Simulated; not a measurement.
# CeTl, PBE: a self-consistent calculation at fixed positions

Program: an electronic-structure code (development build), plane waves with its own PAW datasets. The cell is a known structure type with other elements put in, then strained and with its atoms displaced. It was generated, and needn't be a real material.

## Input

Lengths are in Å, energies in eV and positions fractional. Keys for the starting density, mixing and convergence are left out.

```yaml
crystal:
  lattice:
    - [4.024044, 0.009789, 0.01038]
    - [0.009789, 4.006668, 0.016307]
    - [0.01038, 0.016307, 4.021699]
  atoms:
    - { symbol: Ce, position: [0.028625, 0.972347, 0.977348], spin: 1.0 }
    - { symbol: Tl, position: [0.497568, 0.467817, 0.564565] }
kpoints:
  mp_grid: { grid: [5, 5, 5], shift: [0.5, 0.0, 0.0] }
magnetization:
  spin_polarized: true
scf:
  occupations: { method: fermi_dirac }
  lower_state_search: "off"
hamiltonian:
  pseudopotentials: { kind: paw }
  xc: pbe
basis:
  ecutwfc: 420
```

## Result

- Free energy: -18020.1527 eV per cell, -9010.0763 eV per atom (its zero depends on the PAW datasets)
- Energy extrapolated to zero smearing: -18020.0301 eV per cell
- Valence electrons: 25
- k-points at the start of the run: 63
- Spin: collinear
- Total spin moment of the cell: about 1.2 μB

Electrons near each atom are the smooth valence density's integral over a sphere (radii in Å: Ce 1.40, Tl 1.40). The spheres may overlap, only waves up to 11 Å⁻¹ are summed, and the values aren't ionic charges. The spin moments are the program's own, from other spheres that don't overlap.

| Atom | Electrons | Spin moment, μB |
|---|---|---|
| Ce 1 | 9.29 | 1.01 |
| Tl 2 | 11.35 | 0.01 |

Long-wave Fourier components of the smooth valence density, as the integral over the cell of the density times exp(-iG·r), in electrons:

| h k l | d, Å | Re | Im |
|---|---|---|---|
| 1 0 0 | 4.024 | -2.36 | -1.36 |
| 0 0 1 | 4.022 | -1.59 | 4.54 |
| 0 1 0 | 4.006 | -2.17 | -0.64 |
| 1 0 1 | 2.852 | 10.2 | -2.63 |
| 0 1 1 | 2.850 | 10.3 | -0.01 |
| 1 1 0 | 2.846 | 10.5 | 1.37 |
| 1 0 -1 | 2.837 | 9.80 | 1.33 |
| 1 -1 0 | 2.832 | 10.2 | -2.62 |
| 0 1 -1 | 2.827 | 9.37 | 3.79 |
| 1 1 1 | 2.333 | -2.07 | 1.29 |
| 1 -1 -1 | 2.318 | -2.32 | -2.34 |
| 1 -1 1 | 2.313 | -1.36 | 2.12 |
| 1 1 -1 | 2.313 | -1.23 | -3.21 |
| 2 0 0 | 2.012 | 5.36 | -0.47 |

This state isn't known to be the ground state. An open f shell has many self-consistent states, and a run often ends in a higher one.
